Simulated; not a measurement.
# SrSnHGaTl3Lu, a composed functional: a self-consistent calculation at fixed positions

Program: an electronic-structure code (development build), plane waves with its own PAW datasets. The cell is a stack of two films. It was generated, and needn't be a real material.

## Input

Lengths are in Å, energies in eV and positions fractional. Keys for the starting density, mixing and convergence are left out.

```yaml
crystal:
  lattice:
    - [4.586148, -0.010983, 0.010112]
    - [0.011835, -4.938735, -0.009441]
    - [0.019855, 0.017203, 8.875044]
  atoms:
    - { symbol: Sr, position: [0.413469, 0.954404, 0.074373] }
    - { symbol: Sn, position: [0.402829, 0.430684, 0.368569] }
    - { symbol: H, position: [0.919129, 0.917401, 0.229791] }
    - { symbol: Ga, position: [0.909061, 0.588889, 0.222629] }
    - { symbol: Tl, position: [0.512475, 0.967106, 0.625272] }
    - { symbol: Tl, position: [0.029746, 0.958301, 0.859834] }
    - { symbol: Tl, position: [0.028414, 0.456133, 0.614627] }
    - { symbol: Lu, position: [0.542395, 0.468822, 0.861062] }
kpoints:
  mp_grid: { grid: [4, 4, 2], shift: [0.5, 0.0, 0.5] }
magnetization:
  spin_polarized: false
scf:
  occupations: { method: fermi_dirac, width: 0.0282 }
  lower_state_search: "off"
hamiltonian:
  pseudopotentials: { kind: paw }
  xc: { exchange: { rpw86: 0.2, slater: 0.8 }, correlation: pbe }
basis:
  ecutwfc: 420
```

## Result

- Free energy: -60951.5203 eV per cell, -7618.9400 eV per atom (its zero depends on the PAW datasets)
- Energy extrapolated to zero smearing: -60951.5119 eV per cell
- Valence electrons: 102
- k-points at the start of the run: 16
- Spin: not polarised

Electrons near each atom are the smooth valence density's integral over a sphere (radii in Å: Sr 1.40, Sn 1.40, H 0.66, Ga 1.40, Tl 1.40, Lu 1.40). The spheres may overlap, only waves up to 11 Å⁻¹ are summed, and the values aren't ionic charges.

| Atom | Electrons |
|---|---|
| Sr 1 | 8.25 |
| Sn 2 | 12.23 |
| H 3 | 0.61 |
| Ga 4 | 12.04 |
| Tl 5 | 11.30 |
| Tl 6 | 11.48 |
| Tl 7 | 11.35 |
| Lu 8 | 22.82 |

Long-wave Fourier components of the smooth valence density, as its integral over the cell times exp(-iG·r), in electrons:

| h k l | d, Å | Re | Im |
|---|---|---|---|
| 0 0 1 | 8.875 | 6.76 | 17.0 |
| 0 1 0 | 4.939 | -22.8 | 1.47 |
| 1 0 0 | 4.586 | -15.3 | -0.67 |
| 0 0 2 | 4.438 | -12.0 | 12.1 |
| 0 1 -1 | 4.323 | -1.23 | 0.62 |
| 0 1 1 | 4.308 | 8.78 | 9.85 |
| 1 0 1 | 4.082 | -6.32 | -4.19 |
| 1 0 -1 | 4.067 | -2.52 | 14.3 |
| 1 1 0 | 3.369 | 2.19 | 1.85 |
| 1 -1 0 | 3.353 | 9.19 | -14.3 |
| 0 1 -2 | 3.307 | 3.67 | 15.6 |
| 0 1 2 | 3.295 | 19.0 | -23.4 |
| 1 0 2 | 3.196 | -6.53 | -23.0 |
| 1 0 -2 | 3.182 | -7.99 | 9.00 |

This state isn't known to be the ground state.
